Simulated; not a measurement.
# F12Ba2Pb2, r2SCAN: a self-consistent calculation at fixed positions

Program: an electronic-structure code (development build), plane waves with its own PAW datasets. The cell is a slab in vacuum. It was generated, and needn't be a real material.

## Input

Lengths are in Å, energies in eV and positions fractional. Keys for the starting density, mixing and convergence are left out.

```yaml
crystal:
  lattice:
    - [5.099406, 0.0, 0.0]
    - [-0.675844, 4.8258, 0.0]
    - [0.0, 0.0, 18.784855]
  atoms:
    - { symbol: F, position: [0.207671, 0.848757, 0.118434] }
    - { symbol: F, position: [0.03538, 0.746626, 0.383117] }
    - { symbol: F, position: [0.260845, 0.25646, 0.019125] }
    - { symbol: F, position: [0.102553, 0.228658, 0.277095] }
    - { symbol: F, position: [0.797708, 0.253816, 0.12139] }
    - { symbol: F, position: [0.608862, 0.180854, 0.390448] }
    - { symbol: F, position: [0.582549, 0.105481, 0.2462] }
    - { symbol: F, position: [0.434895, 0.028758, 0.507828] }
    - { symbol: F, position: [0.98734, 0.669778, 0.245013] }
    - { symbol: F, position: [0.814412, 0.580907, 0.512313] }
    - { symbol: F, position: [0.662531, 0.713312, 0.095221] }
    - { symbol: F, position: [0.527086, 0.675989, 0.355491] }
    - { symbol: Ba, position: [0.38507, 0.460228, 0.181622] }
    - { symbol: Ba, position: [0.215721, 0.377104, 0.450184] }
    - { symbol: Pb, position: [0.958207, 0.986357, 0.053962] }
    - { symbol: Pb, position: [0.814923, 0.943195, 0.318598] }
kpoints:
  mp_grid: { grid: [4, 4, 1], shift: [0.5, 0.0, 0.0] }
magnetization:
  spin_polarized: false
scf:
  occupations: { method: gaussian, width: 0.2968 }
  lower_state_search: "off"
hamiltonian:
  pseudopotentials: { kind: paw }
  xc: r2scan
basis:
  ecutwfc: 500
```

## Result

- Free energy: -45491.9392 eV per cell, -2843.2462 eV per atom (its zero depends on the PAW datasets)
- Energy extrapolated to zero smearing: -45491.7184 eV per cell
- Valence electrons: 132
- k-points at the start of the run: 8
- Spin: not polarised

Electrons near each atom are the smooth valence density's integral over a sphere (radii in Å: F 0.96, Ba 1.40, Pb 1.40). The spheres may overlap, only waves up to 11 Å⁻¹ are summed, and the values aren't ionic charges.

| Atom | Electrons |
|---|---|
| F 1 | 6.80 |
| F 2 | 6.76 |
| F 3 | 6.69 |
| F 4 | 6.75 |
| F 5 | 6.73 |
| F 6 | 6.70 |
| F 7 | 6.76 |
| F 8 | 6.57 |
| F 9 | 6.71 |
| F 10 | 6.53 |
| F 11 | 6.75 |
| F 12 | 6.77 |
| Ba 13 | 7.38 |
| Ba 14 | 7.33 |
| Pb 15 | 12.35 |
| Pb 16 | 12.37 |

Long-wave Fourier components of the smooth valence density, as the integral over the cell of the density times exp(-iG·r), in electrons:

| h k l | d, Å | Re | Im |
|---|---|---|---|
| 0 0 1 | 18.785 | -4.83 | -77.5 |
| 0 0 2 | 9.392 | 6.81 | -1.65 |
| 0 0 3 | 6.262 | 4.17 | -22.0 |
| 1 0 0 | 5.050 | 8.11 | 8.04 |
| 1 0 1 | 4.877 | 18.0 | -10.6 |
| 1 0 -1 | 4.877 | 1.33 | 0.98 |
| 0 1 0 | 4.826 | 14.6 | 0.95 |
| 0 0 4 | 4.696 | 2.20 | -22.4 |
| 0 1 1 | 4.674 | 10.4 | -13.1 |
| 0 1 -1 | 4.674 | 4.25 | 5.17 |
| 1 0 2 | 4.448 | -3.27 | -9.11 |
| 1 0 -2 | 4.448 | 2.14 | -4.27 |
| 0 1 2 | 4.292 | -0.55 | -2.58 |
| 0 1 -2 | 4.292 | 1.96 | -3.79 |

This state isn't known to be the ground state.
